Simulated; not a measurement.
# Hf2W4, PBE: a self-consistent calculation at fixed positions

Program: an electronic-structure code (development build), plane waves with its own PAW datasets. The cell is disordered. It was generated, and needn't be a real material.

## Input

Lengths are in Å, energies in eV and positions fractional. Keys for the starting density, mixing and convergence are left out.

```yaml
crystal:
  lattice:
    - [4.106272, 0.201251, -0.07863]
    - [0.985803, 5.297403, -0.124404]
    - [0.166401, -0.660408, 5.276848]
  atoms:
    - { symbol: Hf, position: [0.896833, 0.269711, 0.935258] }
    - { symbol: Hf, position: [0.526002, 0.915115, 0.967581] }
    - { symbol: W, position: [0.136682, 0.818199, 0.331728] }
    - { symbol: W, position: [0.219277, 0.568677, 0.726454] }
    - { symbol: W, position: [0.550486, 0.102177, 0.518835] }
    - { symbol: W, position: [0.734253, 0.5182, 0.412906] }
kpoints:
  mp_grid: { grid: [5, 4, 4], shift: [0.5, 0.5, 0.0] }
magnetization:
  spin_polarized: false
scf:
  occupations: { method: fermi_dirac }
  lower_state_search: "off"
hamiltonian:
  pseudopotentials: { kind: paw }
  xc: pbe
basis:
  ecutwfc: 420
```

## Result

- Free energy: -72976.3633 eV per cell, -12162.7272 eV per atom (its zero depends on the PAW datasets)
- Energy extrapolated to zero smearing: -72976.2637 eV per cell
- Valence electrons: 108
- k-points at the start of the run: 40
- Spin: not polarised

Electrons near each atom are the smooth valence density's integral over a sphere (radii in Å: Hf 1.40, W 1.40). The spheres may overlap, only waves up to 11 Å⁻¹ are summed, and the values aren't ionic charges.

| Atom | Electrons |
|---|---|
| Hf 1 | 24.25 |
| Hf 2 | 24.34 |
| W 3 | 12.66 |
| W 4 | 12.74 |
| W 5 | 12.69 |
| W 6 | 12.68 |

Long-wave Fourier components of the smooth valence density, as its integral over the cell times exp(-iG·r), in electrons:

| h k l | d, Å | Re | Im |
|---|---|---|---|
| 0 0 1 | 5.265 | 14.7 | 10.3 |
| 0 1 0 | 5.189 | 8.84 | -1.45 |
| 1 0 0 | 3.997 | -5.85 | 11.5 |
| 0 1 -1 | 3.995 | 3.91 | -4.84 |
| 1 1 0 | 3.601 | -2.99 | -14.3 |
| 0 1 1 | 3.454 | 23.6 | -11.1 |
| 1 0 1 | 3.247 | 2.49 | 6.54 |
| 1 0 -1 | 3.124 | -0.17 | 9.14 |
| 1 1 -1 | 3.066 | -4.71 | -17.3 |
| 1 1 1 | 2.887 | -9.51 | -25.7 |
| 1 -1 0 | 2.859 | -36.8 | 13.3 |
| 1 -1 1 | 2.635 | -34.9 | 20.0 |
| 0 0 2 | 2.632 | 25.1 | 25.3 |
| 0 2 0 | 2.594 | 0.06 | 10.3 |

This state isn't known to be the ground state.
